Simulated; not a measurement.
# Pt4C2Se6, r2SCAN: a self-consistent calculation at fixed positions

Program: an electronic-structure code (development build), plane waves with its own PAW datasets. The cell is a known structure type with other elements put in, at an estimated volume. It was generated, and needn't be a real material.

## Input

Lengths are in Å, energies in eV and positions fractional. Keys for the starting density, mixing and convergence are left out.

```yaml
crystal:
  lattice:
    - [6.931229, 0.0, 0.0]
    - [0.0, 6.931229, 0.0]
    - [0.0, 0.0, 4.995349]
  atoms:
    - { symbol: Pt, position: [0.0, 0.0, 0.0] }
    - { symbol: Pt, position: [0.5, 0.0, 0.0] }
    - { symbol: Pt, position: [0.0, 0.5, 0.0] }
    - { symbol: Pt, position: [0.5, 0.5, 0.0] }
    - { symbol: C, position: [0.33333, 0.66667, 0.3507] }
    - { symbol: C, position: [0.66667, 0.33333, 0.6493] }
    - { symbol: Se, position: [0.8196, 0.1804, 0.2492] }
    - { symbol: Se, position: [0.8196, 0.6392, 0.2492] }
    - { symbol: Se, position: [0.3608, 0.1804, 0.2492] }
    - { symbol: Se, position: [0.1804, 0.8196, 0.7508] }
    - { symbol: Se, position: [0.6392, 0.8196, 0.7508] }
    - { symbol: Se, position: [0.1804, 0.3608, 0.7508] }
kpoints:
  mp_grid: { grid: [3, 3, 4], shift: [0.5, 0.5, 0.5] }
magnetization:
  spin_polarized: false
scf:
  occupations: { method: fermi_dirac, width: 0.018 }
  lower_state_search: "off"
hamiltonian:
  pseudopotentials: { kind: paw }
  xc: r2scan
basis:
  ecutwfc: 500
```

## Result

- Free energy: -83497.1578 eV per cell, -6958.0965 eV per atom (its zero depends on the PAW datasets)
- Energy extrapolated to zero smearing: -83497.1525 eV per cell
- Valence electrons: 176
- k-points at the start of the run: 12
- Spin: not polarised

Electrons near each atom are the smooth valence density's integral over a sphere (radii in Å: Pt 1.40, C 1.06, Se 1.40). The spheres may overlap, only waves up to 11 Å⁻¹ are summed, and the values aren't ionic charges.

| Atom | Electrons |
|---|---|
| Pt 1 | 17.36 |
| Pt 2 | 17.86 |
| Pt 3 | 17.86 |
| Pt 4 | 16.78 |
| C 5 | 2.99 |
| C 6 | 2.99 |
| Se 7 | 15.24 |
| Se 8 | 15.64 |
| Se 9 | 15.64 |
| Se 10 | 15.24 |
| Se 11 | 15.64 |
| Se 12 | 15.64 |

Long-wave Fourier components of the smooth valence density, as its integral over the cell times exp(-iG·r), in electrons:

| h k l | d, Å | Re | Im |
|---|---|---|---|
| 0 1 0 | 6.931 | 2.49 | 0.00 |
| 1 0 0 | 6.931 | 2.49 | 0.00 |
| 0 0 1 | 4.995 | 55.8 | 0.00 |
| 1 1 0 | 4.901 | -19.0 | 0.00 |
| 1 -1 0 | 4.901 | 2.46 | 0.00 |
| 0 1 1 | 4.053 | -20.7 | 0.00 |
| 0 1 -1 | 4.053 | 24.1 | 0.00 |
| 1 0 1 | 4.053 | 24.1 | 0.00 |
| 1 0 -1 | 4.053 | -20.7 | 0.00 |
| 1 1 1 | 3.498 | -3.07 | 0.00 |
| 1 1 -1 | 3.498 | -3.07 | 0.00 |
| 1 -1 1 | 3.498 | -19.8 | 0.00 |
| 1 -1 -1 | 3.498 | 22.6 | 0.00 |
| 0 2 0 | 3.466 | 12.0 | 0.00 |

This state isn't known to be the ground state.
